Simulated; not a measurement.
# Si2SmAg2, PBE +U: a self-consistent calculation at fixed positions

Program: an electronic-structure code (development build), plane waves with its own PAW datasets. The cell is strained, with displaced atoms. It was generated, and needn't be a real material.

## Input

Lengths are in Å, energies in eV and positions fractional. Keys for the starting density, mixing and convergence are left out.

```yaml
crystal:
  lattice:
    - [-0.057681, 4.005155, -0.01508]
    - [4.213675, -0.057681, -0.041554]
    - [2.131272, 1.99307, -5.40293]
  atoms:
    - { symbol: Si, position: [0.409811, 0.389907, 0.229018], spin: 0.0 }
    - { symbol: Si, position: [0.637584, 0.616591, 0.728731], spin: 0.0 }
    - { symbol: Sm, position: [0.913668, 0.107208, 0.999053], spin: 5.0 }
    - { symbol: Ag, position: [0.696226, 0.205868, 0.528079], spin: 0.0 }
    - { symbol: Ag, position: [0.226457, 0.794651, 0.528998], spin: 0.0 }
kpoints:
  mp_grid: { grid: [5, 5, 4], shift: [0.0, 0.0, 0.5] }
magnetization:
  spin_polarized: true
scf:
  occupations: { method: methfessel_paxton, width: 0.0155 }
hamiltonian:
  pseudopotentials: { kind: paw }
  xc: pbe
  hubbard:
    projectors: all-electron-ortho-atomic
    sites: [{ species: Sm, l: f, u_eff: 2.13 }]
basis:
  ecutwfc: 420
```

## Result

- Free energy: -24696.0228 eV per cell, -4939.2046 eV per atom (its zero depends on the PAW datasets)
- Energy extrapolated to zero smearing: -24696.0228 eV per cell
- Valence electrons: 62
- k-points at the start of the run: 50
- Spin: collinear
- Total spin moment of the cell: about 5.8 μB

Electrons near each atom are the smooth valence density's integral over a sphere (radii in Å: Si 1.40, Sm 1.40, Ag 1.40). The spheres may overlap, only waves up to 11 Å⁻¹ are summed, and the values aren't ionic charges. The spin moments are the program's own, from other spheres that don't overlap.

| Atom | Electrons | Spin moment, μB |
|---|---|---|
| Si 1 | 3.49 | 0.00 |
| Si 2 | 3.98 | 0.00 |
| Sm 3 | 13.90 | 5.48 |
| Ag 4 | 18.56 | 0.00 |
| Ag 5 | 18.60 | 0.00 |

Eigenvalues of the Hubbard occupation matrices (spin up; spin down):

- Sm 3 4f: 0.01 0.72 0.97 0.97 0.98 0.99 0.99; 0.00 0.00 0.00 0.00 0.00 0.00 0.01

Long-wave Fourier components of the smooth valence density, as the integral over the cell of the density times exp(-iG·r), in electrons:

| h k l | d, Å | Re | Im |
|---|---|---|---|
| 0 0 1 | 5.374 | -19.6 | 5.98 |
| 0 1 1 | 3.948 | -2.09 | -5.63 |
| 0 1 0 | 3.895 | 13.6 | -6.75 |
| 1 0 1 | 3.762 | 9.44 | 5.77 |
| 1 0 0 | 3.743 | 3.66 | 5.23 |
| 1 -1 0 | 2.944 | -18.8 | 1.75 |
| 1 1 1 | 2.862 | -12.5 | -2.53 |
| 0 1 2 | 2.756 | 13.7 | -6.99 |
| 0 1 -1 | 2.702 | 0.84 | -6.20 |
| 0 0 2 | 2.687 | 27.8 | -8.44 |
| 1 0 2 | 2.680 | 5.40 | 4.50 |
| 1 0 -1 | 2.659 | 9.38 | 4.54 |
| 1 -1 -1 | 2.591 | 22.6 | 15.9 |
| 1 -1 1 | 2.573 | 24.3 | 8.34 |

This state isn't known to be the ground state. An open f shell has many self-consistent states, and a run often ends in a higher one.
